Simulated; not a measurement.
# CoS4H2, r2SCAN: a self-consistent calculation at fixed positions

Program: an electronic-structure code (development build), plane waves with its own PAW datasets. The cell is a known structure type with other elements put in, then strained and with its atoms displaced. It was generated, and needn't be a real material.

## Input

Lengths are in Å, energies in eV and positions fractional. Keys for the starting density, mixing and convergence are left out.

```yaml
crystal:
  lattice:
    - [0.002303, 3.162734, -0.000985]
    - [3.567827, -1.580321, 4.984977]
    - [2.757455, 0.003555, -4.98708]
  atoms:
    - { symbol: Co, position: [0.01805, 0.034753, 0.001897] }
    - { symbol: S, position: [0.339377, 0.747456, 0.998763] }
    - { symbol: S, position: [0.724741, 0.305092, 0.954349] }
    - { symbol: S, position: [0.196457, 0.259033, 0.440789] }
    - { symbol: S, position: [0.841283, 0.792784, 0.56478] }
    - { symbol: H, position: [0.269919, 0.510254, 0.25783] }
    - { symbol: H, position: [0.674891, 0.481983, 0.644148] }
kpoints:
  mp_grid: { grid: [6, 3, 4], shift: [0.0, 0.0, 0.5] }
magnetization:
  spin_polarized: true
scf:
  occupations: { method: cold, width: 0.0149 }
hamiltonian:
  pseudopotentials: { kind: paw }
  xc: r2scan
basis:
  ecutwfc: 500
```

## Result

- Free energy: -8781.6334 eV per cell, -1254.5191 eV per atom (its zero depends on the PAW datasets)
- Energy extrapolated to zero smearing: -8781.6334 eV per cell
- Valence electrons: 43
- k-points at the start of the run: 36
- Spin: collinear
- Total spin moment of the cell: about 1.1 μB

Electrons near each atom are the smooth valence density's integral over a sphere (radii in Å: Co 1.39, S 1.32, H 0.66). The spheres may overlap, only waves up to 11 Å⁻¹ are summed, and the values aren't ionic charges. The spin moments are the program's own, from other spheres that don't overlap.

| Atom | Electrons | Spin moment, μB |
|---|---|---|
| Co 1 | 16.90 | 0.61 |
| S 2 | 5.12 | 0.10 |
| S 3 | 5.14 | 0.03 |
| S 4 | 5.09 | 0.05 |
| S 5 | 5.00 | 0.13 |
| H 6 | 0.41 | -0.01 |
| H 7 | 0.47 | -0.01 |

Long-wave Fourier components of the smooth valence density, as its integral over the cell times exp(-iG·r), in electrons:

| h k l | d, Å | Re | Im |
|---|---|---|---|
| 0 1 0 | 5.535 | 12.7 | -3.24 |
| 0 0 1 | 5.145 | 15.0 | 1.09 |
| 0 1 -1 | 4.986 | 14.9 | -2.70 |
| 0 1 1 | 3.153 | 10.2 | -2.27 |
| 0 2 -1 | 3.043 | 12.0 | -4.56 |
| 1 0 0 | 3.042 | 12.7 | -1.39 |
| 1 -1 0 | 3.040 | 13.1 | 1.74 |
| 0 1 -2 | 2.847 | 7.98 | -1.59 |
| 0 2 0 | 2.768 | 4.01 | -2.30 |
| 1 -1 1 | 2.766 | 6.10 | 1.06 |
| 1 0 -1 | 2.764 | 11.7 | -0.98 |
| 0 0 2 | 2.573 | 16.9 | 0.23 |
| 1 0 1 | 2.494 | 6.42 | -1.27 |
| 0 2 -2 | 2.493 | 4.73 | -1.69 |

This state isn't known to be the ground state.
